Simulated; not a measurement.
# S4Gd2K2, PBE +U: a self-consistent calculation at fixed positions

Program: an electronic-structure code (development build), plane waves with its own PAW datasets. The cell is strained, with displaced atoms. It was generated, and needn't be a real material.

## Input

Lengths are in Å, energies in eV and positions fractional. Keys for the starting density, mixing and convergence are left out.

```yaml
crystal:
  lattice:
    - [6.046186, 3.604298, -0.166593]
    - [-1.981668, 3.54588, -0.13249]
    - [1.984821, 0.909471, 7.118896]
  atoms:
    - { symbol: S, position: [0.274183, 0.493881, 0.692442] }
    - { symbol: S, position: [0.766698, 0.995266, 0.704629] }
    - { symbol: S, position: [0.242175, 0.987316, 0.289477] }
    - { symbol: S, position: [0.729301, 0.509349, 0.287431] }
    - { symbol: Gd, position: [0.010844, 0.500636, 0.500168] }
    - { symbol: Gd, position: [0.485842, 0.018076, 0.50286] }
    - { symbol: K, position: [0.998097, 0.016972, 0.995908] }
    - { symbol: K, position: [0.490595, 0.498765, 0.999941] }
kpoints:
  mp_grid: { grid: [3, 5, 3], shift: [0.0, 0.5, 0.0] }
magnetization:
  spin_polarized: true
scf:
  occupations: { method: fermi_dirac }
hamiltonian:
  pseudopotentials: { kind: paw }
  xc: pbe
  hubbard:
    projectors: all-electron-ortho-atomic
    sites: [{ species: Gd, l: f, u_eff: 7.44 }]
basis:
  ecutwfc: 420
```

## Result

- Free energy: -25362.3068 eV per cell, -3170.2884 eV per atom (its zero depends on the PAW datasets)
- Energy extrapolated to zero smearing: -25362.3068 eV per cell
- Valence electrons: 78
- k-points at the start of the run: 23
- Spin: collinear
- Total spin moment of the cell: about 0.0 μB

Electrons near each atom are the smooth valence density's integral over a sphere (radii in Å: S 1.32, Gd 1.40, K 1.40). The spheres may overlap, only waves up to 11 Å⁻¹ are summed, and the values aren't ionic charges. The spin moments are the program's own, from other spheres that don't overlap.

| Atom | Electrons | Spin moment, μB |
|---|---|---|
| S 1 | 5.50 | -0.01 |
| S 2 | 5.39 | 0.02 |
| S 3 | 5.44 | 0.01 |
| S 4 | 5.37 | -0.01 |
| Gd 5 | 15.65 | -6.96 |
| Gd 6 | 15.72 | 6.93 |
| K 7 | 7.87 | 0.00 |
| K 8 | 7.88 | 0.00 |

Long-wave Fourier components of the smooth valence density, as its integral over the cell times exp(-iG·r), in electrons:

| h k l | d, Å | Re | Im |
|---|---|---|---|
| 0 0 1 | 7.157 | -22.0 | 0.21 |
| 1 0 0 | 6.775 | -0.65 | -2.73 |
| 1 0 1 | 5.761 | 0.06 | 2.56 |
| 1 0 -1 | 4.365 | 0.30 | 2.04 |
| 0 1 0 | 4.054 | -0.11 | -1.61 |
| 0 1 -1 | 3.630 | -0.31 | 0.10 |
| 1 0 2 | 3.591 | -0.02 | -1.80 |
| 0 0 2 | 3.579 | 23.5 | -1.11 |
| 1 1 0 | 3.550 | -10.6 | 0.99 |
| 2 0 1 | 3.444 | -10.6 | 0.66 |
| 0 1 1 | 3.433 | 0.75 | 0.94 |
| 1 -1 0 | 3.412 | -9.74 | -0.65 |
| 2 0 0 | 3.388 | 20.9 | 1.77 |
| 1 -1 1 | 3.337 | 20.7 | 2.44 |

This state isn't known to be the ground state.
